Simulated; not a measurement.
# I2Ag2, PBE: a self-consistent calculation at fixed positions

Program: an electronic-structure code (development build), plane waves with its own PAW datasets. The cell is strained, with displaced atoms. It was generated, and needn't be a real material.

## Input

Lengths are in Å, energies in eV and positions fractional. Keys for the starting density, mixing and convergence are left out.

```yaml
crystal:
  lattice:
    - [4.605286, -0.002736, -0.00036]
    - [-0.002736, 4.604025, 2.5e-05]
    - [-0.000472, 3.3e-05, 6.035023]
  atoms:
    - { symbol: I, position: [0.496137, 0.00395, 0.295637] }
    - { symbol: I, position: [0.030258, 0.531558, 0.719893] }
    - { symbol: Ag, position: [0.031717, 0.009355, 0.006866] }
    - { symbol: Ag, position: [0.508682, 0.525124, 0.993377] }
kpoints:
  mp_grid: { grid: [4, 4, 3], shift: [0.0, 0.0, 0.5] }
magnetization:
  spin_polarized: false
scf:
  occupations: { method: fermi_dirac }
  lower_state_search: "off"
hamiltonian:
  pseudopotentials: { kind: paw }
  xc: pbe
basis:
  ecutwfc: 420
```

## Result

- Free energy: -30207.7665 eV per cell, -7551.9416 eV per atom (its zero depends on the PAW datasets)
- Energy extrapolated to zero smearing: -30207.7665 eV per cell
- Valence electrons: 72
- k-points at the start of the run: 26
- Spin: not polarised

Electrons near each atom are the smooth valence density's integral over a sphere (radii in Å: I 1.40, Ag 1.40). The spheres may overlap, only waves up to 11 Å⁻¹ are summed, and the values aren't ionic charges.

| Atom | Electrons |
|---|---|
| I 1 | 15.09 |
| I 2 | 15.11 |
| Ag 3 | 17.98 |
| Ag 4 | 17.97 |

Long-wave Fourier components of the smooth valence density, as its integral over the cell times exp(-iG·r), in electrons:

| h k l | d, Å | Re | Im |
|---|---|---|---|
| 0 0 1 | 6.035 | 27.0 | 0.30 |
| 1 0 0 | 4.605 | -0.54 | -5.11 |
| 0 1 0 | 4.604 | 0.43 | 3.85 |
| 1 0 -1 | 3.661 | -0.86 | -23.0 |
| 1 0 1 | 3.661 | 2.64 | 19.8 |
| 0 1 1 | 3.660 | -3.68 | -22.7 |
| 0 1 -1 | 3.660 | 1.68 | 24.8 |
| 1 -1 0 | 3.258 | 4.93 | -1.12 |
| 1 1 0 | 3.254 | 5.18 | -2.13 |
| 0 0 2 | 3.018 | 7.32 | 1.74 |
| 1 -1 -1 | 2.867 | 29.3 | -0.06 |
| 1 -1 1 | 2.867 | 28.3 | -0.55 |
| 1 1 -1 | 2.864 | 31.7 | -6.85 |
| 1 1 1 | 2.864 | 24.5 | -5.90 |

This state isn't known to be the ground state.
